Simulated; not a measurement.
# Te2SbAg, a composed functional: a self-consistent calculation at fixed positions

Program: an electronic-structure code (development build), plane waves with its own PAW datasets. The cell is disordered. It was generated, and needn't be a real material.

## Input

Lengths are in Å, energies in eV and positions fractional. Keys for the starting density, mixing and convergence are left out.

```yaml
crystal:
  lattice:
    - [4.372709, -0.007644, -0.52151]
    - [0.117719, 5.434062, -0.697493]
    - [0.58267, -0.839054, 5.03628]
  atoms:
    - { symbol: Te, position: [0.129871, 0.023914, 0.053163] }
    - { symbol: Te, position: [0.658059, 0.61476, 0.063338] }
    - { symbol: Sb, position: [0.160022, 0.606366, 0.492862] }
    - { symbol: Ag, position: [0.530734, 0.120245, 0.583455] }
kpoints:
  mp_grid: { grid: [4, 4, 4], shift: [0.0, 0.0, 0.5] }
magnetization:
  spin_polarized: false
scf:
  occupations: { method: fermi_dirac }
  lower_state_search: "off"
hamiltonian:
  pseudopotentials: { kind: paw }
  xc: { exchange: { pbe: 0.39, b88: 0.61 }, correlation: lda }
basis:
  ecutwfc: 420
```

## Result

- Free energy: -28313.3108 eV per cell, -7078.3277 eV per atom (its zero depends on the PAW datasets)
- Energy extrapolated to zero smearing: -28313.2616 eV per cell
- Valence electrons: 66
- k-points at the start of the run: 32
- Spin: not polarised

Electrons near each atom are the smooth valence density's integral over a sphere (radii in Å: Te 1.40, Sb 1.40, Ag 1.40). The spheres may overlap, only waves up to 11 Å⁻¹ are summed, and the values aren't ionic charges.

| Atom | Electrons |
|---|---|
| Te 1 | 14.03 |
| Te 2 | 14.01 |
| Sb 3 | 12.94 |
| Ag 4 | 17.88 |

Long-wave Fourier components of the smooth valence density, as the integral over the cell of the density times exp(-iG·r), in electrons:

| h k l | d, Å | Re | Im |
|---|---|---|---|
| 0 1 0 | 5.251 | 5.48 | 2.97 |
| 0 0 1 | 4.927 | -2.01 | -1.60 |
| 1 0 0 | 4.401 | -7.45 | -5.31 |
| 0 1 -1 | 4.245 | -6.04 | 2.16 |
| 1 1 0 | 3.433 | -2.61 | 2.01 |
| 1 -1 0 | 3.316 | -2.63 | -13.1 |
| 1 0 1 | 3.294 | 7.06 | -0.30 |
| 1 0 -1 | 3.271 | 8.56 | 13.6 |
| 0 1 1 | 3.171 | 8.24 | 11.5 |
| 1 1 -1 | 3.090 | 20.6 | -29.2 |
| 1 -1 1 | 3.022 | 33.7 | -15.9 |
| 0 2 -1 | 2.651 | 4.74 | 10.5 |
| 0 2 0 | 2.625 | 11.5 | -29.6 |
| 1 1 1 | 2.605 | -1.38 | -34.0 |

This state isn't known to be the ground state.
